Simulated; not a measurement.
# Pt3Ho3Ge3, PBE: a self-consistent calculation at fixed positions

Program: an electronic-structure code (development build), plane waves with its own PAW datasets. The cell is a known structure type with other elements put in, then strained and with its atoms displaced. It was generated, and needn't be a real material.

## Input

Lengths are in Å, energies in eV and positions fractional. Keys for the starting density, mixing and convergence are left out.

```yaml
crystal:
  lattice:
    - [6.913518, -0.014605, 0.005535]
    - [-3.469407, 6.008889, -0.00856]
    - [0.002959, -0.003576, 3.700405]
  atoms:
    - { symbol: Pt, position: [0.340676, 0.669438, 0.058833] }
    - { symbol: Pt, position: [0.672832, 0.335012, 0.013349] }
    - { symbol: Ho, position: [0.604373, 0.989012, 0.477583] }
    - { symbol: Ho, position: [0.400023, 0.397896, 0.515503] }
    - { symbol: Ho, position: [0.028921, 0.628096, 0.526362] }
    - { symbol: Pt, position: [0.97907, 0.994493, 0.502407] }
    - { symbol: Ge, position: [0.249284, 0.964078, 0.970914] }
    - { symbol: Ge, position: [0.736804, 0.733912, 0.01427] }
    - { symbol: Ge, position: [0.004949, 0.256244, 0.004442] }
kpoints:
  mp_grid: { grid: [3, 3, 5], shift: [0.0, 0.0, 0.5] }
magnetization:
  spin_polarized: false
scf:
  occupations: { method: fermi_dirac }
  lower_state_search: "off"
hamiltonian:
  pseudopotentials: { kind: paw }
  xc: pbe
basis:
  ecutwfc: 420
```

## Result

- Free energy: -84411.0400 eV per cell, -9379.0044 eV per atom (its zero depends on the PAW datasets)
- Energy extrapolated to zero smearing: -84410.1119 eV per cell
- Valence electrons: 159
- k-points at the start of the run: 23
- Spin: not polarised

Electrons near each atom are the smooth valence density's integral over a sphere (radii in Å: Pt 1.40, Ho 1.40, Ge 1.40). The spheres may overlap, only waves up to 11 Å⁻¹ are summed, and the values aren't ionic charges.

| Atom | Electrons |
|---|---|
| Pt 1 | 17.45 |
| Pt 2 | 17.19 |
| Ho 3 | 19.40 |
| Ho 4 | 19.25 |
| Ho 5 | 19.37 |
| Pt 6 | 17.45 |
| Ge 7 | 13.29 |
| Ge 8 | 13.34 |
| Ge 9 | 13.26 |

Long-wave Fourier components of the smooth valence density, as its integral over the cell times exp(-iG·r), in electrons:

| h k l | d, Å | Re | Im |
|---|---|---|---|
| 1 -1 0 | 6.002 | -0.77 | 3.24 |
| 0 1 0 | 6.002 | 1.38 | 7.04 |
| 1 0 0 | 5.980 | -0.10 | -0.61 |
| 0 0 1 | 3.700 | -1.87 | -2.97 |
| 1 -2 0 | 3.469 | 0.33 | 14.7 |
| 2 -1 0 | 3.457 | 2.84 | -5.47 |
| 1 1 0 | 3.457 | 11.7 | 13.1 |
| 1 -1 1 | 3.153 | 0.58 | 0.12 |
| 0 1 -1 | 3.152 | -9.53 | -1.23 |
| 1 0 1 | 3.147 | -1.94 | 7.04 |
| 0 1 1 | 3.147 | -5.00 | -1.53 |
| 1 -1 -1 | 3.147 | -14.5 | -4.48 |
| 1 0 -1 | 3.146 | -6.90 | -3.76 |
| 2 -2 0 | 3.001 | 10.5 | 5.44 |

This state isn't known to be the ground state.
